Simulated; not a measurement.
# N6La3V2, PBE: a self-consistent calculation at fixed positions

Program: an electronic-structure code (development build), plane waves with its own PAW datasets. The cell matches entry 1533194 of the Crystallography Open Database, at 0.991 times its volume per atom.

## Input

Lengths are in Å, energies in eV and positions fractional. Keys for the starting density, mixing and convergence are left out.

```yaml
crystal:
  lattice:
    - [0.0, 3.893418, 0.0]
    - [3.893418, 0.0, 0.0]
    - [1.946709, 1.946709, -10.077523]
  atoms:
    - { symbol: "N", position: [0.9129, 0.4129, 0.1742] }
    - { symbol: "N", position: [0.4129, 0.9129, 0.1742] }
    - { symbol: "N", position: [0.0871, 0.5871, 0.8258] }
    - { symbol: "N", position: [0.5871, 0.0871, 0.8258] }
    - { symbol: La, position: [0.0, 0.0, 0.0] }
    - { symbol: V, position: [0.3977, 0.3977, 0.2046] }
    - { symbol: V, position: [0.6023, 0.6023, 0.7954] }
    - { symbol: "N", position: [0.3051, 0.3051, 0.3898] }
    - { symbol: "N", position: [0.6949, 0.6949, 0.6102] }
    - { symbol: La, position: [0.8195, 0.8195, 0.361] }
    - { symbol: La, position: [0.1805, 0.1805, 0.639] }
kpoints:
  mp_grid: { grid: [5, 5, 2], shift: [0.0, 0.0, 0.0] }
magnetization:
  spin_polarized: false
scf:
  occupations: { method: fermi_dirac }
  lower_state_search: "off"
hamiltonian:
  pseudopotentials: { kind: paw }
  xc: pbe
basis:
  ecutwfc: 420
```

## Result

- Free energy: -26893.4079 eV per cell, -2444.8553 eV per atom (its zero depends on the PAW datasets)
- Energy extrapolated to zero smearing: -26893.3516 eV per cell
- Valence electrons: 89
- k-points at the start of the run: 18
- Spin: not polarised

Electrons near each atom are the smooth valence density's integral over a sphere (radii in Å: N 1.02, La 1.40, V 1.40). The spheres may overlap, only waves up to 11 Å⁻¹ are summed, and the values aren't ionic charges.

| Atom | Electrons |
|---|---|
| N 1 | 4.89 |
| N 2 | 4.89 |
| N 3 | 4.89 |
| N 4 | 4.89 |
| La 5 | 8.30 |
| V 6 | 13.33 |
| V 7 | 13.33 |
| N 8 | 4.83 |
| N 9 | 4.83 |
| La 10 | 8.28 |
| La 11 | 8.28 |

Long-wave Fourier components of the smooth valence density, as its integral over the cell times exp(-iG·r), in electrons:

| h k l | d, Å | Re | Im |
|---|---|---|---|
| 0 0 1 | 10.078 | 5.60 | 0.00 |
| 0 0 2 | 5.039 | -22.1 | 0.00 |
| 0 1 0 | 3.823 | -7.48 | 0.00 |
| 0 1 1 | 3.823 | -7.48 | 0.00 |
| 1 0 0 | 3.823 | -7.48 | 0.00 |
| 1 0 1 | 3.823 | -7.48 | 0.00 |
| 0 1 2 | 3.369 | 8.29 | 0.00 |
| 0 1 -1 | 3.369 | 8.29 | 0.00 |
| 1 0 2 | 3.369 | 8.29 | 0.00 |
| 1 0 -1 | 3.369 | 8.29 | 0.00 |
| 0 0 3 | 3.359 | -11.5 | 0.00 |
| 0 1 3 | 2.800 | 18.6 | 0.00 |
| 0 1 -2 | 2.800 | 18.6 | 0.00 |
| 1 0 3 | 2.800 | 18.6 | 0.00 |

This state isn't known to be the ground state.
